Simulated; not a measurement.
# RuK2Bi6H4, a composed functional: a self-consistent calculation at fixed positions

Program: an electronic-structure code (development build), plane waves with its own PAW datasets. The cell is a known structure type with other elements put in, at an estimated volume. It was generated, and needn't be a real material.

## Input

Lengths are in Å, energies in eV and positions fractional. Keys for the starting density, mixing and convergence are left out.

```yaml
crystal:
  lattice:
    - [0.0, 6.95464, 0.0]
    - [6.95464, 0.0, 0.0]
    - [3.47732, 3.47732, -5.862562]
  atoms:
    - { symbol: Ru, position: [0.5, 0.5, 0.0] }
    - { symbol: K, position: [0.25, 0.75, 0.5] }
    - { symbol: K, position: [0.75, 0.25, 0.5] }
    - { symbol: Bi, position: [0.3147, 0.3147, 0.3706] }
    - { symbol: Bi, position: [0.6853, 0.6853, 0.6294] }
    - { symbol: Bi, position: [0.752, 0.752, 0.0] }
    - { symbol: Bi, position: [0.752, 0.248, 0.0] }
    - { symbol: Bi, position: [0.248, 0.248, 0.0] }
    - { symbol: Bi, position: [0.248, 0.752, 0.0] }
    - { symbol: H, position: [0.874797, 0.874797, 0.0] }
    - { symbol: H, position: [0.874797, 0.125203, 0.0] }
    - { symbol: H, position: [0.125203, 0.125203, 0.0] }
    - { symbol: H, position: [0.125203, 0.874797, 0.0] }
kpoints:
  mp_grid: { grid: [3, 3, 3], shift: [0.0, 0.0, 0.5] }
magnetization:
  spin_polarized: false
scf:
  occupations: { method: cold, width: 0.029 }
  lower_state_search: "off"
hamiltonian:
  pseudopotentials: { kind: paw }
  xc: { exchange: r2scan, correlation: pbesol }
basis:
  ecutwfc: 500
```

## Result

- Free energy: -83575.5778 eV per cell, -6428.8906 eV per atom (its zero depends on the PAW datasets)
- Energy extrapolated to zero smearing: -83575.5767 eV per cell
- Valence electrons: 128
- k-points at the start of the run: 6
- Spin: not polarised

Electrons near each atom are the smooth valence density's integral over a sphere (radii in Å: Ru 1.40, K 1.40, Bi 1.40, H 0.66). The spheres may overlap, only waves up to 11 Å⁻¹ are summed, and the values aren't ionic charges.

| Atom | Electrons |
|---|---|
| Ru 1 | 16.73 |
| K 2 | 7.87 |
| K 3 | 7.87 |
| Bi 4 | 13.23 |
| Bi 5 | 13.23 |
| Bi 6 | 13.57 |
| Bi 7 | 13.57 |
| Bi 8 | 13.57 |
| Bi 9 | 13.57 |
| H 10 | 1.24 |
| H 11 | 1.24 |
| H 12 | 1.24 |
| H 13 | 1.24 |

Long-wave Fourier components of the smooth valence density, as its integral over the cell times exp(-iG·r), in electrons:

| h k l | d, Å | Re | Im |
|---|---|---|---|
| 0 1 0 | 5.982 | -20.8 | 0.00 |
| 0 1 1 | 5.982 | -20.8 | 0.00 |
| 1 0 0 | 5.982 | -20.8 | 0.00 |
| 1 0 1 | 5.982 | -20.8 | 0.00 |
| 0 0 1 | 5.863 | 35.1 | 0.00 |
| 1 1 1 | 4.918 | 23.9 | 0.00 |
| 1 -1 0 | 4.918 | 23.9 | 0.00 |
| 1 1 0 | 3.768 | 11.6 | 0.00 |
| 1 1 2 | 3.768 | 11.6 | 0.00 |
| 1 -1 1 | 3.768 | 11.6 | 0.00 |
| 1 -1 -1 | 3.768 | 11.6 | 0.00 |
| 0 2 1 | 3.477 | 3.99 | 0.00 |
| 2 0 1 | 3.477 | 3.99 | 0.00 |
| 0 1 2 | 3.407 | 8.36 | 0.00 |

This state isn't known to be the ground state.
